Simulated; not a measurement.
# O4Pa4, PBE: a self-consistent calculation at fixed positions

Program: an electronic-structure code (development build), plane waves with its own PAW datasets. The cell is strained, with displaced atoms. It was generated, and needn't be a real material.

## Input

Lengths are in Å, energies in eV and positions fractional. Keys for the starting density, mixing and convergence are left out.

```yaml
crystal:
  lattice:
    - [-2.512629, -0.004375, 2.556652]
    - [2.471537, -5.18316, 2.52431]
    - [2.500137, 5.20301, 2.535409]
  atoms:
    - { symbol: O, position: [0.99562, 0.245513, 0.755909] }
    - { symbol: O, position: [0.999606, 0.742402, 0.238988] }
    - { symbol: O, position: [0.504345, 0.248073, 0.248786] }
    - { symbol: O, position: [0.490554, 0.73496, 0.741166] }
    - { symbol: Pa, position: [0.003225, 0.991047, 0.986539] }
    - { symbol: Pa, position: [0.985409, 0.507365, 0.500815] }
    - { symbol: Pa, position: [0.5068, 0.99591, 0.483762] }
    - { symbol: Pa, position: [0.502641, 0.507252, 0.004693] }
kpoints:
  mp_grid: { grid: [5, 3, 3], shift: [0.0, 0.5, 0.5] }
magnetization:
  spin_polarized: false
scf:
  occupations: { method: fermi_dirac }
  lower_state_search: "off"
hamiltonian:
  pseudopotentials: { kind: paw }
  xc: pbe
basis:
  ecutwfc: 420
```

## Result

- Free energy: -56870.0294 eV per cell, -7108.7537 eV per atom (its zero depends on the PAW datasets)
- Energy extrapolated to zero smearing: -56869.7684 eV per cell
- Valence electrons: 76
- k-points at the start of the run: 23
- Spin: not polarised

Electrons near each atom are the smooth valence density's integral over a sphere (radii in Å: O 0.95, Pa 1.40). The spheres may overlap, only waves up to 11 Å⁻¹ are summed, and the values aren't ionic charges.

| Atom | Electrons |
|---|---|
| O 1 | 5.62 |
| O 2 | 5.67 |
| O 3 | 5.63 |
| O 4 | 5.66 |
| Pa 5 | 9.79 |
| Pa 6 | 9.80 |
| Pa 7 | 9.79 |
| Pa 8 | 9.81 |

Long-wave Fourier components of the smooth valence density, as the integral over the cell of the density times exp(-iG·r), in electrons:

| h k l | d, Å | Re | Im |
|---|---|---|---|
| 0 0 1 | 5.872 | 0.33 | -0.41 |
| 0 1 0 | 5.842 | -0.55 | 1.69 |
| 0 1 -1 | 5.193 | 0.02 | 0.21 |
| 1 0 0 | 3.584 | -0.01 | 0.82 |
| 0 1 1 | 3.546 | 0.02 | -0.07 |
| 0 1 -2 | 3.118 | -1.06 | -1.34 |
| 0 2 -1 | 3.104 | -0.80 | 0.48 |
| 1 0 1 | 3.077 | 0.94 | 0.51 |
| 1 1 0 | 3.077 | 0.78 | -0.23 |
| 1 0 -1 | 3.042 | 0.34 | -1.82 |
| 1 -1 0 | 3.034 | -0.16 | -0.55 |
| 1 1 -1 | 2.953 | 0.95 | -1.34 |
| 1 -1 1 | 2.946 | 0.86 | 0.91 |
| 0 0 2 | 2.936 | 0.71 | 0.55 |

This state isn't known to be the ground state.
